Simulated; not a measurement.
# BaSnAg2S4, r2SCAN: a self-consistent calculation at fixed positions

Program: an electronic-structure code (development build), plane waves with its own PAW datasets. The cell is a crystal's, with a point defect. It was generated, and needn't be a real material.

## Input

Lengths are in Å, energies in eV and positions fractional. Keys for the starting density, mixing and convergence are left out.

```yaml
crystal:
  lattice:
    - [-3.532758, 4.328522, 3.686904]
    - [3.503881, -4.001741, 3.269879]
    - [3.535023, 4.003729, -3.299906]
  atoms:
    - { symbol: Ba, position: [0.997441, 0.006755, 0.014176] }
    - { symbol: Sn, position: [0.475166, 0.976991, 0.491344] }
    - { symbol: Ag, position: [0.202708, 0.484598, 0.667587] }
    - { symbol: S, position: [0.792718, 0.517573, 0.305009] }
    - { symbol: S, position: [0.520979, 0.402872, 0.539543] }
    - { symbol: S, position: [0.875633, 0.009329, 0.495983] }
    - { symbol: Ag, position: [0.472215, 0.994915, 0.856168] }
    - { symbol: S, position: [0.142932, 0.598925, 0.138818] }
kpoints:
  mp_grid: { grid: [3, 4, 4], shift: [0.5, 0.0, 0.5] }
magnetization:
  spin_polarized: false
scf:
  occupations: { method: fermi_dirac }
  lower_state_search: "off"
hamiltonian:
  pseudopotentials: { kind: paw }
  xc: r2scan
basis:
  ecutwfc: 500
```

## Result

- Free energy: -30836.3747 eV per cell, -3854.5468 eV per atom (its zero depends on the PAW datasets)
- Energy extrapolated to zero smearing: -30836.3379 eV per cell
- Valence electrons: 86
- k-points at the start of the run: 24
- Spin: not polarised

Electrons near each atom are the smooth valence density's integral over a sphere (radii in Å: Ba 1.40, Sn 1.40, Ag 1.40, S 1.32). The spheres may overlap, only waves up to 11 Å⁻¹ are summed, and the values aren't ionic charges.

| Atom | Electrons |
|---|---|
| Ba 1 | 7.31 |
| Sn 2 | 12.55 |
| Ag 3 | 18.07 |
| S 4 | 5.04 |
| S 5 | 5.29 |
| S 6 | 5.30 |
| Ag 7 | 18.31 |
| S 8 | 5.33 |

Long-wave Fourier components of the smooth valence density, as the integral over the cell of the density times exp(-iG·r), in electrons:

| h k l | d, Å | Re | Im |
|---|---|---|---|
| 1 0 0 | 5.585 | -13.1 | -15.6 |
| 0 0 1 | 5.373 | -10.5 | 19.2 |
| 1 -1 0 | 5.367 | -23.0 | 11.2 |
| 0 1 -1 | 5.094 | 7.45 | -0.04 |
| 1 0 -1 | 4.961 | -9.37 | 13.1 |
| 0 1 0 | 4.919 | 9.88 | 0.54 |
| 1 -1 1 | 4.152 | -13.2 | -16.9 |
| 1 -1 -1 | 3.519 | 12.0 | 3.51 |
| 1 1 -1 | 3.467 | 11.9 | 7.33 |
| 2 -1 0 | 3.293 | 36.6 | 19.4 |
| 1 0 1 | 3.283 | 17.8 | -8.54 |
| 0 1 -2 | 3.086 | 19.1 | -25.9 |
| 1 -2 1 | 3.073 | 18.4 | -11.4 |
| 2 0 -1 | 3.005 | 3.75 | -3.31 |

This state isn't known to be the ground state.
